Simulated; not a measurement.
# AmSb, PBE0: a self-consistent calculation at fixed positions

Program: an electronic-structure code (development build), plane waves with its own PAW datasets. The cell matches entry 1008975 of the Crystallography Open Database, at 1.024 times its volume per atom.

## Input

Lengths are in Å, energies in eV and positions fractional. Keys for the starting density, mixing and convergence are left out.

```yaml
crystal:
  lattice:
    - [0.0, 3.14424, 3.14424]
    - [3.14424, 0.0, 3.14424]
    - [3.14424, 3.14424, 0.0]
  atoms:
    - { symbol: Am, position: [0.0, 0.0, 0.0] }
    - { symbol: Sb, position: [0.5, 0.5, 0.5] }
kpoints:
  mp_grid: { grid: [3, 3, 3], shift: [0, 0, 0] }
magnetization:
  spin_polarized: false
scf:
  occupations: { method: fermi_dirac }
hamiltonian:
  pseudopotentials: { kind: paw }
  xc: pbe0
basis:
  ecutwfc: 420
```

## Result

The hybrid ran on the mesh above. Its free energy and density were then corrected to a 5×5×5 mesh, by adding the change that a PBE run showed between the two meshes.

- Free energy: -22093.8189 eV per cell, -11046.9095 eV per atom (its zero depends on the PAW datasets)
- Valence electrons: 32
- Spin: not polarised

Electrons near each atom are the smooth valence density's integral over a sphere (radii in Å: Am 1.40, Sb 1.40). The spheres may overlap, only waves up to 11 Å⁻¹ are summed, and the values aren't ionic charges.

| Atom | Electrons |
|---|---|
| Am 1 | 14.19 |
| Sb 2 | 13.34 |

Long-wave Fourier components of the smooth valence density, as the integral over the cell of the density times exp(-iG·r), in electrons:

| h k l | d, Å | Re | Im |
|---|---|---|---|
| 0 1 0 | 3.631 | -0.08 | 0.00 |
| 1 0 0 | 3.631 | -0.10 | 0.00 |
| 0 0 1 | 3.631 | -0.08 | 0.00 |
| 1 1 1 | 3.631 | -0.08 | 0.00 |
| 0 1 1 | 3.144 | 18.2 | 0.00 |
| 1 0 1 | 3.144 | 18.2 | 0.00 |
| 1 1 0 | 3.144 | 18.2 | 0.00 |
| 0 1 -1 | 2.223 | 12.2 | 0.00 |
| 1 0 -1 | 2.223 | 12.2 | 0.00 |
| 1 -1 0 | 2.223 | 12.2 | 0.00 |
| 1 1 2 | 2.223 | 12.2 | 0.00 |
| 1 2 1 | 2.223 | 12.2 | 0.00 |
| 2 1 1 | 2.223 | 12.2 | 0.00 |
| 0 1 2 | 1.896 | -1.22 | 0.00 |

A later search on this cell and these settings reached a lower state, so the state above isn't the ground state.
